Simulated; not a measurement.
# Cu8Pb4O8, PBE +U: a self-consistent calculation at fixed positions

Program: an electronic-structure code (development build), plane waves with its own PAW datasets. The cell matches entry 1535315 of the Crystallography Open Database, at 1.012 times its volume per atom.

## Input

Lengths are in Å, energies in eV and positions fractional. Keys for the starting density, mixing and convergence are left out.

```yaml
crystal:
  lattice:
    - [4.12822833, 4.16181647, 0.0]
    - [4.12822833, -4.16181647, 0.0]
    - [8.1794399, 0.0, -8.88851615]
  atoms:
    - { symbol: Cu, position: [0.0, 0.0, 0.0] }
    - { symbol: Cu, position: [0.0, 0.0, 0.5] }
    - { symbol: Cu, position: [0.0, 0.0, 0.25] }
    - { symbol: Cu, position: [0.0, 0.0, 0.75] }
    - { symbol: Pb, position: [0.3725, 0.6275, 0.375] }
    - { symbol: Pb, position: [0.3725, 0.6275, 0.875] }
    - { symbol: Pb, position: [0.6275, 0.3725, 0.125] }
    - { symbol: Pb, position: [0.6275, 0.3725, 0.625] }
    - { symbol: O, position: [0.3541, 0.9875, 0.39495] }
    - { symbol: O, position: [0.3541, 0.9875, 0.89495] }
    - { symbol: O, position: [0.0125, 0.6459, 0.35505] }
    - { symbol: O, position: [0.0125, 0.6459, 0.85505] }
    - { symbol: O, position: [0.6459, 0.0125, 0.10505] }
    - { symbol: O, position: [0.6459, 0.0125, 0.60505] }
    - { symbol: O, position: [0.9875, 0.3541, 0.14495] }
    - { symbol: O, position: [0.9875, 0.3541, 0.64495] }
    - { symbol: Cu, position: [0.5, 0.0, 0.0] }
    - { symbol: Cu, position: [0.5, 0.0, 0.5] }
    - { symbol: Cu, position: [0.0, 0.5, 0.25] }
    - { symbol: Cu, position: [0.0, 0.5, 0.75] }
kpoints:
  mp_grid: { grid: [4, 4, 2], shift: [0.5, 0.5, 0.5] }
magnetization:
  spin_polarized: true
scf:
  occupations: { method: fermi_dirac }
hamiltonian:
  pseudopotentials: { kind: paw }
  xc: pbe
  hubbard:
    projectors: all-electron-ortho-atomic
    sites: [{ species: Cu, l: d, u_eff: 4.83 }]
basis:
  ecutwfc: 420
```

## Result

- Free energy: -105155.1734 eV per cell, -5257.7587 eV per atom (its zero depends on the PAW datasets)
- Energy extrapolated to zero smearing: -105155.1733 eV per cell
- Valence electrons: 256
- k-points at the start of the run: 10
- Spin: collinear, with every site's spin moment under 0.01 μB

Electrons near each atom are the smooth valence density's integral over a sphere (radii in Å: Cu 1.40, Pb 1.40, O 0.95). The spheres may overlap, only waves up to 11 Å⁻¹ are summed, and the values aren't ionic charges.

| Atom | Electrons |
|---|---|
| Cu 1 | 18.91 |
| Cu 2 | 18.91 |
| Cu 3 | 18.91 |
| Cu 4 | 18.91 |
| Pb 5 | 11.93 |
| Pb 6 | 11.93 |
| Pb 7 | 11.93 |
| Pb 8 | 11.93 |
| O 9 | 5.68 |
| O 10 | 5.68 |
| O 11 | 5.68 |
| O 12 | 5.68 |
| O 13 | 5.68 |
| O 14 | 5.68 |
| O 15 | 5.68 |
| O 16 | 5.68 |
| Cu 17 | 18.95 |
| Cu 18 | 18.95 |
| Cu 19 | 18.95 |
| Cu 20 | 18.95 |

Long-wave Fourier components of the smooth valence density, as the integral over the cell of the density times exp(-iG·r), in electrons:

| h k l | d, Å | Re | Im |
|---|---|---|---|
| 0 1 0 | 4.907 | 46.7 | 0.00 |
| 1 0 0 | 4.907 | 46.7 | 0.00 |
| 1 0 2 | 4.880 | -27.8 | 0.00 |
| 0 1 2 | 4.880 | 27.8 | 0.00 |
| 1 -1 0 | 4.162 | -28.8 | 0.00 |
| 1 -1 2 | 3.038 | -4.33 | 0.00 |
| 1 -1 -2 | 3.038 | 4.33 | 0.00 |
| 1 1 0 | 3.038 | 10.7 | 0.00 |
| 1 1 4 | 3.012 | 1.23 | 0.00 |
| 0 2 2 | 2.931 | 48.4 | 0.00 |
| 2 0 2 | 2.931 | -48.4 | 0.00 |
| 0 1 -2 | 2.651 | 93.5 | 0.00 |
| 1 0 -2 | 2.651 | -93.5 | 0.00 |
| 0 1 4 | 2.638 | 72.8 | 0.00 |

This state isn't known to be the ground state.
